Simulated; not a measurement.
# Mg2Sb2Ba, a composed functional: a self-consistent calculation at fixed positions

Program: an electronic-structure code (development build), plane waves with its own PAW datasets. The cell is a known structure type with other elements put in, at an estimated volume. It was generated, and needn't be a real material.

## Input

Lengths are in Å, energies in eV and positions fractional. Keys for the starting density, mixing and convergence are left out.

```yaml
crystal:
  lattice:
    - [4.699848, 0.0, 0.0]
    - [-2.349924, 4.070189, 0.0]
    - [0.0, 0.0, 7.731976]
  atoms:
    - { symbol: Mg, position: [0.3333, 0.6667, 0.6308] }
    - { symbol: Mg, position: [0.6667, 0.3333, 0.3692] }
    - { symbol: Sb, position: [0.6667, 0.3333, 0.7471] }
    - { symbol: Sb, position: [0.3333, 0.6667, 0.2529] }
    - { symbol: Ba, position: [0.0, 0.0, 0.0] }
kpoints:
  mp_grid: { grid: [3, 3, 1], shift: [0, 0, 0] }
magnetization:
  spin_polarized: false
scf:
  occupations: { method: fermi_dirac, width: 0.1131 }
hamiltonian:
  pseudopotentials: { kind: paw }
  xc:
    exchange: hjs_pbesol
    correlation: pbesol
    exx: { coeff: 0.192, omega: 0.255 }
basis:
  ecutwfc: 420
```

## Result

The hybrid ran on the mesh above. Its free energy and density were then corrected to a 5×5×3 mesh, by adding the change that a PBEsol run showed between the two meshes.

- Free energy: -22572.6339 eV per cell, -4514.5268 eV per atom (its zero depends on the PAW datasets)
- Valence electrons: 60
- k-points at the start of the run: 4
- Spin: not polarised

Electrons near each atom are the smooth valence density's integral over a sphere (radii in Å: Mg 1.40, Sb 1.40, Ba 1.40). The spheres may overlap, only waves up to 11 Å⁻¹ are summed, and the values aren't ionic charges.

| Atom | Electrons |
|---|---|
| Mg 1 | 8.89 |
| Mg 2 | 8.89 |
| Sb 3 | 13.31 |
| Sb 4 | 13.31 |
| Ba 5 | 7.41 |

Long-wave Fourier components of the smooth valence density, as its integral over the cell times exp(-iG·r), in electrons:

| h k l | d, Å | Re | Im |
|---|---|---|---|
| 0 0 1 | 7.732 | -4.88 | 0.00 |
| 0 1 0 | 4.070 | -13.7 | 0.00 |
| 1 0 0 | 4.070 | -13.7 | 0.00 |
| 1 -1 0 | 4.070 | -13.8 | 0.00 |
| 0 0 2 | 3.866 | -17.7 | 0.00 |
| 0 1 1 | 3.602 | 18.1 | 0.00 |
| 0 1 -1 | 3.602 | 1.75 | 0.00 |
| 1 0 1 | 3.602 | 1.75 | 0.00 |
| 1 0 -1 | 3.602 | 18.1 | 0.00 |
| 1 -1 1 | 3.602 | 18.1 | 0.00 |
| 1 -1 -1 | 3.602 | 1.76 | 0.00 |
| 0 1 2 | 2.803 | 23.2 | 0.00 |
| 0 1 -2 | 2.803 | 0.55 | 0.00 |
| 1 0 2 | 2.803 | 0.55 | 0.00 |

This state isn't known to be the ground state.
